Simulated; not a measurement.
# Hf4Zn8, a composed functional: a self-consistent calculation at fixed positions

Program: an electronic-structure code (development build), plane waves with its own PAW datasets. The cell is a slab in vacuum. It was generated, and needn't be a real material.

## Input

Lengths are in Å, energies in eV and positions fractional. Keys for the starting density, mixing and convergence are left out.

```yaml
crystal:
  lattice:
    - [4.914227, 0.0, 0.0]
    - [2.339637, 4.505815, 0.0]
    - [0.0, 0.0, 24.44561416]
  atoms:
    - { symbol: Hf, position: [0.992052, 0.072181, 0.34771063] }
    - { symbol: Hf, position: [0.396155, 0.318804, 0.53750851] }
    - { symbol: Hf, position: [0.39717, 0.44621, 0.39788436] }
    - { symbol: Hf, position: [0.748854, 0.718976, 0.56549862] }
    - { symbol: Zn, position: [0.86676, 0.9166, 0.47025728] }
    - { symbol: Zn, position: [0.183949, 0.270296, 0.63837837] }
    - { symbol: Zn, position: [0.872165, 0.384755, 0.46242507] }
    - { symbol: Zn, position: [0.294579, 0.661484, 0.63928461] }
    - { symbol: Zn, position: [0.391938, 0.873968, 0.4698874] }
    - { symbol: Zn, position: [0.77849, 0.2169, 0.65228937] }
    - { symbol: Zn, position: [0.753591, 0.744837, 0.3807191] }
    - { symbol: Zn, position: [0.05846, 0.049672, 0.55360268] }
kpoints:
  mp_grid: { grid: [4, 4, 1], shift: [0.5, 0.0, 0.0] }
magnetization:
  spin_polarized: false
scf:
  occupations: { method: methfessel_paxton, width: 0.1996 }
  lower_state_search: "off"
hamiltonian:
  pseudopotentials: { kind: paw }
  xc:
    exchange: { pbe: { weight: 1.0, kappa: 0.816, mu: 0.2579 } }
    correlation: { pbe: { weight: 1.0, beta: 0.0859 } }
efield:
  axis: 3
  dipole_correction: true
basis:
  ecutwfc: 420
```

## Result

- Free energy: -89705.8231 eV per cell, -7475.4853 eV per atom (its zero depends on the PAW datasets)
- Energy extrapolated to zero smearing: -89705.8193 eV per cell
- Valence electrons: 200
- k-points at the start of the run: 8
- Spin: not polarised

Electrons near each atom are the smooth valence density's integral over a sphere (radii in Å: Hf 1.40, Zn 1.40). The spheres may overlap, only waves up to 11 Å⁻¹ are summed, and the values aren't ionic charges.

| Atom | Electrons |
|---|---|
| Hf 1 | 23.84 |
| Hf 2 | 24.10 |
| Hf 3 | 23.92 |
| Hf 4 | 24.02 |
| Zn 5 | 11.74 |
| Zn 6 | 11.60 |
| Zn 7 | 11.62 |
| Zn 8 | 11.33 |
| Zn 9 | 11.67 |
| Zn 10 | 11.36 |
| Zn 11 | 11.49 |
| Zn 12 | 11.72 |

Long-wave Fourier components of the smooth valence density, as its integral over the cell times exp(-iG·r), in electrons:

| h k l | d, Å | Re | Im |
|---|---|---|---|
| 0 0 1 | 24.446 | -161 | -3.60 |
| 0 0 2 | 12.223 | 72.5 | 2.29 |
| 0 0 3 | 8.149 | 9.12 | 5.01 |
| 0 0 4 | 6.111 | -40.5 | -15.1 |
| 0 0 5 | 4.889 | 22.2 | 23.4 |
| 0 1 0 | 4.506 | -1.17 | -13.5 |
| 0 1 1 | 4.431 | 5.69 | -0.92 |
| 0 1 -1 | 4.431 | 1.41 | 15.6 |
| 1 0 0 | 4.361 | 5.54 | 2.52 |
| 1 0 1 | 4.293 | 5.34 | -9.82 |
| 1 0 -1 | 4.293 | -2.69 | 3.83 |
| 1 1 0 | 4.267 | 13.8 | 9.25 |
| 0 1 2 | 4.228 | -8.71 | 11.2 |
| 0 1 -2 | 4.228 | -4.41 | -1.19 |

This state isn't known to be the ground state.
